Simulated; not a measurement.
# Ge7SnDy4Fe4, r2SCAN: a self-consistent calculation at fixed positions

Program: an electronic-structure code (development build), plane waves with its own PAW datasets. The cell is a crystal's, with a point defect. It was generated, and needn't be a real material.

## Input

Lengths are in Å, energies in eV and positions fractional. Keys for the starting density, mixing and convergence are left out.

```yaml
crystal:
  lattice:
    - [7.985565, 0.009745, -0.113007]
    - [0.004796, 3.987779, 0.014501]
    - [-0.154108, 0.040184, 11.073903]
  atoms:
    - { symbol: Ge, position: [0.222045, 0.235339, 0.062086] }
    - { symbol: Ge, position: [0.24123, 0.674135, 0.568412] }
    - { symbol: Ge, position: [0.719631, 0.279751, 0.435851] }
    - { symbol: Ge, position: [0.783203, 0.725869, 0.942389] }
    - { symbol: Sn, position: [0.151933, 0.312772, 0.672574] }
    - { symbol: Ge, position: [0.31773, 0.826945, 0.166684] }
    - { symbol: Ge, position: [0.635624, 0.249089, 0.809096] }
    - { symbol: Ge, position: [0.853193, 0.802725, 0.324191] }
    - { symbol: Dy, position: [0.133652, 0.171846, 0.367129] }
    - { symbol: Dy, position: [0.358355, 0.828585, 0.877085] }
    - { symbol: Dy, position: [0.611518, 0.266028, 0.12748] }
    - { symbol: Dy, position: [0.850628, 0.826792, 0.646552] }
    - { symbol: Fe, position: [0.489944, 0.139897, 0.612252] }
    - { symbol: Fe, position: [0.005318, 0.669013, 0.098726] }
    - { symbol: Fe, position: [0.022161, 0.214622, 0.898344] }
    - { symbol: Fe, position: [0.504057, 0.715716, 0.382585] }
kpoints:
  mp_grid: { grid: [3, 5, 2], shift: [0.5, 0.5, 0.5] }
magnetization:
  spin_polarized: false
scf:
  occupations: { method: fermi_dirac, width: 0.0772 }
  lower_state_search: standard
hamiltonian:
  pseudopotentials: { kind: paw }
  xc: r2scan
basis:
  ecutwfc: 500
```

## Result

- Free energy: -96549.6180 eV per cell, -6034.3511 eV per atom (its zero depends on the PAW datasets)
- Energy extrapolated to zero smearing: -96549.0139 eV per cell
- Valence electrons: 256
- k-points at the start of the run: 15
- Spin: not polarised

Electrons near each atom are the smooth valence density's integral over a sphere (radii in Å: Ge 1.40, Sn 1.40, Dy 1.40, Fe 1.40). The spheres may overlap, only waves up to 11 Å⁻¹ are summed, and the values aren't ionic charges.

| Atom | Electrons |
|---|---|
| Ge 1 | 13.41 |
| Ge 2 | 13.62 |
| Ge 3 | 12.96 |
| Ge 4 | 12.91 |
| Sn 5 | 12.92 |
| Ge 6 | 13.28 |
| Ge 7 | 12.93 |
| Ge 8 | 12.96 |
| Dy 9 | 17.80 |
| Dy 10 | 17.77 |
| Dy 11 | 17.73 |
| Dy 12 | 17.77 |
| Fe 13 | 15.27 |
| Fe 14 | 15.38 |
| Fe 15 | 15.33 |
| Fe 16 | 15.14 |

Long-wave Fourier components of the smooth valence density, as its integral over the cell times exp(-iG·r), in electrons:

| h k l | d, Å | Re | Im |
|---|---|---|---|
| 0 0 1 | 11.070 | 4.18 | 1.09 |
| 1 0 0 | 7.983 | 1.89 | -6.82 |
| 1 0 -1 | 6.563 | 9.65 | -4.91 |
| 1 0 1 | 6.391 | 6.44 | -6.02 |
| 0 0 2 | 5.535 | 11.6 | -2.18 |
| 1 0 -2 | 4.610 | 19.9 | -5.93 |
| 1 0 2 | 4.490 | -11.8 | -3.61 |
| 2 0 0 | 3.992 | -11.9 | -10.4 |
| 0 1 0 | 3.988 | 18.9 | -1.40 |
| 2 0 -1 | 3.789 | 14.7 | 4.70 |
| 0 1 1 | 3.760 | 6.11 | 4.32 |
| 0 1 -1 | 3.743 | -12.6 | -6.90 |
| 2 0 1 | 3.722 | -7.57 | 0.31 |
| 0 0 3 | 3.690 | 12.9 | -5.93 |

This state isn't known to be the ground state.
